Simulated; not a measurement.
# Mo4Hf2O6Ba2Co2, r2SCAN: a self-consistent calculation at fixed positions

Program: an electronic-structure code (development build), plane waves with its own PAW datasets. The cell is a stack of two films. It was generated, and needn't be a real material.

## Input

Lengths are in Å, energies in eV and positions fractional. Keys for the starting density, mixing and convergence are left out.

```yaml
crystal:
  lattice:
    - [5.357745, -0.003434, 0.00787]
    - [2.681845, -4.65667, -0.001946]
    - [0.013825, 0.01193, 9.445454]
  atoms:
    - { symbol: Mo, position: [0.685648, 0.670422, 0.303214] }
    - { symbol: Mo, position: [0.788863, 0.89235, 0.07258] }
    - { symbol: Mo, position: [0.365481, 0.818826, 0.088723] }
    - { symbol: Mo, position: [0.8592, 0.405806, 0.09049] }
    - { symbol: Hf, position: [0.048637, 0.991211, 0.336731] }
    - { symbol: Hf, position: [0.421166, 0.273514, 0.238864] }
    - { symbol: O, position: [0.687082, 0.528002, 0.602373] }
    - { symbol: O, position: [0.547231, 0.863959, 0.897775] }
    - { symbol: O, position: [0.658293, 0.985413, 0.5967] }
    - { symbol: O, position: [0.068577, 0.812063, 0.904753] }
    - { symbol: O, position: [0.23509, 0.491309, 0.636276] }
    - { symbol: O, position: [0.008921, 0.33406, 0.874779] }
    - { symbol: Ba, position: [0.196833, 0.990629, 0.636348] }
    - { symbol: Ba, position: [0.530378, 0.350853, 0.875685] }
    - { symbol: Co, position: [0.891174, 0.649306, 0.519909] }
    - { symbol: Co, position: [0.878498, 0.676493, 0.751252] }
kpoints:
  mp_grid: { grid: [4, 4, 2], shift: [0.0, 0.0, 0.0] }
magnetization:
  spin_polarized: false
scf:
  occupations: { method: fermi_dirac }
  lower_state_search: "off"
hamiltonian:
  pseudopotentials: { kind: paw }
  xc: r2scan
basis:
  ecutwfc: 500
```

## Result

- Free energy: -76933.4720 eV per cell, -4808.3420 eV per atom (its zero depends on the PAW datasets)
- Energy extrapolated to zero smearing: -76933.2845 eV per cell
- Valence electrons: 198
- k-points at the start of the run: 20
- Spin: not polarised

Electrons near each atom are the smooth valence density's integral over a sphere (radii in Å: Mo 1.40, Hf 1.40, O 0.95, Ba 1.40, Co 1.39). The spheres may overlap, only waves up to 11 Å⁻¹ are summed, and the values aren't ionic charges.

| Atom | Electrons |
|---|---|
| Mo 1 | 13.07 |
| Mo 2 | 13.24 |
| Mo 3 | 13.08 |
| Mo 4 | 13.17 |
| Hf 5 | 24.03 |
| Hf 6 | 24.08 |
| O 7 | 5.69 |
| O 8 | 5.72 |
| O 9 | 5.67 |
| O 10 | 5.70 |
| O 11 | 5.61 |
| O 12 | 5.66 |
| Ba 13 | 7.51 |
| Ba 14 | 7.63 |
| Co 15 | 18.30 |
| Co 16 | 17.13 |

Long-wave Fourier components of the smooth valence density, as its integral over the cell times exp(-iG·r), in electrons:

| h k l | d, Å | Re | Im |
|---|---|---|---|
| 0 0 1 | 9.445 | 3.16 | -24.5 |
| 0 0 2 | 4.723 | -19.7 | -8.78 |
| 0 1 0 | 4.655 | 1.85 | 25.7 |
| 1 1 0 | 4.646 | -22.1 | 3.55 |
| 1 0 0 | 4.641 | 18.1 | 21.8 |
| 0 1 -1 | 4.180 | 22.5 | 11.6 |
| 1 0 1 | 4.172 | -27.4 | 13.2 |
| 1 1 1 | 4.171 | 1.63 | -22.9 |
| 0 1 1 | 4.171 | -17.6 | -27.6 |
| 1 1 -1 | 4.167 | 8.30 | 14.8 |
| 1 0 -1 | 4.159 | -6.62 | -15.3 |
| 0 1 -2 | 3.319 | -2.15 | 3.38 |
| 1 0 2 | 3.317 | 17.6 | 27.7 |
| 1 1 2 | 3.314 | 3.69 | 4.81 |

This state isn't known to be the ground state.
